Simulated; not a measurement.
# Ca10Hg6, a composed functional: a self-consistent calculation at fixed positions

Program: an electronic-structure code (development build), plane waves with its own PAW datasets. The cell matches entry 1527308 of the Crystallography Open Database, at 1.018 times its volume per atom.

## Input

Lengths are in Å, energies in eV and positions fractional. Keys for the starting density, mixing and convergence are left out.

```yaml
crystal:
  lattice:
    - [-4.11883901, 4.11883901, 7.39419371]
    - [4.11883901, -4.11883901, 7.39419371]
    - [4.11883901, 4.11883901, -7.39419371]
  atoms:
    - { symbol: Ca, position: [0.8112, 0.3112, 0.829] }
    - { symbol: Ca, position: [0.3112, 0.4822, 0.5] }
    - { symbol: Ca, position: [0.4822, 0.9822, 0.171] }
    - { symbol: Ca, position: [0.9822, 0.8112, 0.5] }
    - { symbol: Ca, position: [0.6888, 0.5178, 0.5] }
    - { symbol: Ca, position: [0.1888, 0.6888, 0.171] }
    - { symbol: Ca, position: [0.0178, 0.1888, 0.5] }
    - { symbol: Ca, position: [0.5178, 0.0178, 0.829] }
    - { symbol: Ca, position: [0.0, 0.0, 0.0] }
    - { symbol: Ca, position: [0.5, 0.5, 0.0] }
    - { symbol: Hg, position: [0.25, 0.25, 0.0] }
    - { symbol: Hg, position: [0.75, 0.75, 0.0] }
    - { symbol: Hg, position: [0.8677, 0.3677, 0.2354] }
    - { symbol: Hg, position: [0.3677, 0.1323, 0.5] }
    - { symbol: Hg, position: [0.1323, 0.6323, 0.7646] }
    - { symbol: Hg, position: [0.6323, 0.8677, 0.5] }
kpoints:
  mp_grid: { grid: [3, 3, 3], shift: [0.5, 0.5, 0.5] }
magnetization:
  spin_polarized: false
scf:
  occupations: { method: cold, width: 0.0145 }
hamiltonian:
  pseudopotentials: { kind: paw }
  xc:
    exchange: { pbe: { weight: 1.0, kappa: 0.922, mu: 0.1801 } }
    correlation: { pbe: 1.0 }
basis:
  ecutwfc: 420
```

## Result

- Free energy: -100584.3672 eV per cell, -6286.5230 eV per atom (its zero depends on the PAW datasets)
- Energy extrapolated to zero smearing: -100584.3670 eV per cell
- Valence electrons: 220
- k-points at the start of the run: 6
- Spin: not polarised

Electrons near each atom are the smooth valence density's integral over a sphere (radii in Å: Ca 1.40, Hg 1.40). The spheres may overlap, only waves up to 11 Å⁻¹ are summed, and the values aren't ionic charges.

| Atom | Electrons |
|---|---|
| Ca 1 | 8.35 |
| Ca 2 | 8.35 |
| Ca 3 | 8.35 |
| Ca 4 | 8.35 |
| Ca 5 | 8.35 |
| Ca 6 | 8.35 |
| Ca 7 | 8.35 |
| Ca 8 | 8.35 |
| Ca 9 | 8.39 |
| Ca 10 | 8.39 |
| Hg 11 | 18.55 |
| Hg 12 | 18.55 |
| Hg 13 | 18.64 |
| Hg 14 | 18.64 |
| Hg 15 | 18.64 |
| Hg 16 | 18.64 |

Long-wave Fourier components of the smooth valence density, as its integral over the cell times exp(-iG·r), in electrons:

| h k l | d, Å | Re | Im |
|---|---|---|---|
| 1 1 -1 | 7.394 | 35.4 | 0.00 |
| 0 0 1 | 5.825 | 2.50 | 0.00 |
| 1 -1 0 | 5.825 | 2.50 | 0.00 |
| 0 2 -1 | 4.576 | -42.8 | 0.00 |
| 1 1 0 | 4.576 | -42.8 | 0.00 |
| 2 0 -1 | 4.576 | -42.8 | 0.00 |
| 1 1 -2 | 4.576 | -42.8 | 0.00 |
| 1 -1 1 | 4.119 | 12.5 | 0.00 |
| 1 -1 -1 | 4.119 | 12.5 | 0.00 |
| 2 2 -2 | 3.697 | 55.5 | 0.00 |
| 0 2 0 | 3.598 | -14.7 | 0.00 |
| 0 2 -2 | 3.598 | -14.7 | 0.00 |
| 2 0 0 | 3.598 | -14.7 | 0.00 |
| 2 0 -2 | 3.598 | -14.7 | 0.00 |

This state isn't known to be the ground state.
